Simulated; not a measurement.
# Te4IAl2, a composed functional: a self-consistent calculation at fixed positions

Program: an electronic-structure code (development build), plane waves with its own PAW datasets. The cell is a known structure type with other elements put in, then strained and with its atoms displaced. It was generated, and needn't be a real material.

## Input

Lengths are in Å, energies in eV and positions fractional. Keys for the starting density, mixing and convergence are left out.

```yaml
crystal:
  lattice:
    - [0.003301, 6.279698, -0.065244]
    - [6.187806, 0.003301, 0.079664]
    - [3.014644, 3.207764, -6.504182]
  atoms:
    - { symbol: Te, position: [0.345845, 0.356424, 0.759731] }
    - { symbol: Te, position: [0.61553, 0.127624, 0.264293] }
    - { symbol: Te, position: [0.842353, 0.829433, 0.784031] }
    - { symbol: Te, position: [0.126171, 0.65014, 0.251002] }
    - { symbol: I, position: [0.957663, 0.017976, 0.996614] }
    - { symbol: Al, position: [0.743993, 0.228177, 0.501795] }
    - { symbol: Al, position: [0.478469, 0.476393, 0.031174] }
kpoints:
  mp_grid: { grid: [3, 3, 3], shift: [0.0, 0.5, 0.0] }
magnetization:
  spin_polarized: false
scf:
  occupations: { method: fermi_dirac, width: 0.1201 }
  lower_state_search: "off"
hamiltonian:
  pseudopotentials: { kind: paw }
  xc: { exchange: b88, correlation: lyp }
basis:
  ecutwfc: 420
```

## Result

- Free energy: -36597.9624 eV per cell, -5228.2803 eV per atom (its zero depends on the PAW datasets)
- Energy extrapolated to zero smearing: -36597.8575 eV per cell
- Valence electrons: 87
- k-points at the start of the run: 14
- Spin: not polarised

Electrons near each atom are the smooth valence density's integral over a sphere (radii in Å: Te 1.40, I 1.40, Al 1.40). The spheres may overlap, only waves up to 11 Å⁻¹ are summed, and the values aren't ionic charges.

| Atom | Electrons |
|---|---|
| Te 1 | 14.15 |
| Te 2 | 14.28 |
| Te 3 | 14.20 |
| Te 4 | 14.14 |
| I 5 | 15.29 |
| Al 6 | 1.85 |
| Al 7 | 1.96 |

Long-wave Fourier components of the smooth valence density, as its integral over the cell times exp(-iG·r), in electrons:

| h k l | d, Å | Re | Im |
|---|---|---|---|
| 0 0 1 | 6.509 | 17.2 | -0.34 |
| 1 0 1 | 5.701 | 13.2 | 3.54 |
| 0 1 0 | 5.643 | 12.0 | -1.06 |
| 1 0 0 | 5.610 | 11.0 | 4.68 |
| 0 1 1 | 5.533 | 12.5 | -0.23 |
| 1 1 1 | 4.410 | 13.3 | -6.75 |
| 1 -1 0 | 4.404 | 11.9 | 1.99 |
| 1 -1 1 | 3.703 | 14.4 | 47.9 |
| 1 1 0 | 3.657 | 6.18 | 44.1 |
| 1 1 2 | 3.645 | 12.4 | -41.0 |
| 1 0 2 | 3.604 | 7.33 | 6.03 |
| 0 1 -1 | 3.595 | 10.3 | 3.78 |
| 1 -1 -1 | 3.594 | 18.7 | -38.7 |
| 1 0 -1 | 3.536 | 12.4 | 2.46 |

This state isn't known to be the ground state.
